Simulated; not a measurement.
# C3Si6Nb7, PBE: a self-consistent calculation at fixed positions

Program: an electronic-structure code (development build), plane waves with its own PAW datasets. The cell is a known structure type with other elements put in, at an estimated volume. It was generated, and needn't be a real material.

## Input

Lengths are in Å, energies in eV and positions fractional. Keys for the starting density, mixing and convergence are left out.

```yaml
crystal:
  lattice:
    - [3.472263, 0.0, 0.0]
    - [1.736132, -18.369503, 0.0]
    - [0.0, 0.0, -3.592692]
  atoms:
    - { symbol: C, position: [0.0657, 0.8686, 0.0] }
    - { symbol: C, position: [0.9343, 0.1314, 0.0] }
    - { symbol: Si, position: [0.1814, 0.6372, 0.5] }
    - { symbol: Si, position: [0.8186, 0.3628, 0.5] }
    - { symbol: Nb, position: [0.56736, 0.86528, 0.5] }
    - { symbol: Nb, position: [0.43264, 0.13472, 0.5] }
    - { symbol: Si, position: [0.7634, 0.4732, 0.5] }
    - { symbol: Si, position: [0.2366, 0.5268, 0.5] }
    - { symbol: Si, position: [0.652, 0.696, 0.5] }
    - { symbol: Si, position: [0.348, 0.304, 0.5] }
    - { symbol: Nb, position: [0.0, 0.0, 0.0] }
    - { symbol: Nb, position: [0.70942, 0.58116, 0.0] }
    - { symbol: Nb, position: [0.29058, 0.41884, 0.0] }
    - { symbol: Nb, position: [0.1305, 0.739, 0.0] }
    - { symbol: Nb, position: [0.8695, 0.261, 0.0] }
    - { symbol: C, position: [0.5, 0.0, 0.5] }
kpoints:
  mp_grid: { grid: [5, 1, 5], shift: [0.0, 0.5, 0.5] }
magnetization:
  spin_polarized: false
scf:
  occupations: { method: cold, width: 0.0325 }
  lower_state_search: "off"
hamiltonian:
  pseudopotentials: { kind: paw }
  xc: pbe
basis:
  ecutwfc: 420
```

## Result

- Free energy: -36427.6692 eV per cell, -2276.7293 eV per atom (its zero depends on the PAW datasets)
- Energy extrapolated to zero smearing: -36427.6694 eV per cell
- Valence electrons: 127
- k-points at the start of the run: 9
- Spin: not polarised

Electrons near each atom are the smooth valence density's integral over a sphere (radii in Å: C 1.06, Si 1.40, Nb 1.40). The spheres may overlap, only waves up to 11 Å⁻¹ are summed, and the values aren't ionic charges.

| Atom | Electrons |
|---|---|
| C 1 | 3.56 |
| C 2 | 3.56 |
| Si 3 | 4.85 |
| Si 4 | 4.85 |
| Nb 5 | 10.95 |
| Nb 6 | 10.95 |
| Si 7 | 4.92 |
| Si 8 | 4.92 |
| Si 9 | 4.41 |
| Si 10 | 4.41 |
| Nb 11 | 10.97 |
| Nb 12 | 11.66 |
| Nb 13 | 11.66 |
| Nb 14 | 11.52 |
| Nb 15 | 11.52 |
| C 16 | 3.51 |

Long-wave Fourier components of the smooth valence density, as its integral over the cell times exp(-iG·r), in electrons:

| h k l | d, Å | Re | Im |
|---|---|---|---|
| 0 1 0 | 18.369 | -0.34 | 0.00 |
| 0 2 0 | 9.185 | 1.07 | 0.00 |
| 0 3 0 | 6.123 | -0.52 | 0.00 |
| 0 4 0 | 4.592 | -2.05 | 0.00 |
| 0 5 0 | 3.674 | 3.91 | 0.00 |
| 0 0 1 | 3.593 | 17.0 | 0.00 |
| 0 1 1 | 3.526 | -10.1 | 0.00 |
| 0 1 -1 | 3.526 | -10.1 | 0.00 |
| 1 0 0 | 3.457 | 2.37 | 0.00 |
| 1 1 0 | 3.457 | 2.38 | 0.00 |
| 0 2 1 | 3.346 | -1.00 | 0.00 |
| 0 2 -1 | 3.346 | -1.00 | 0.00 |
| 1 2 0 | 3.341 | 0.09 | 0.00 |
| 1 -1 0 | 3.341 | 0.10 | 0.00 |

This state isn't known to be the ground state.
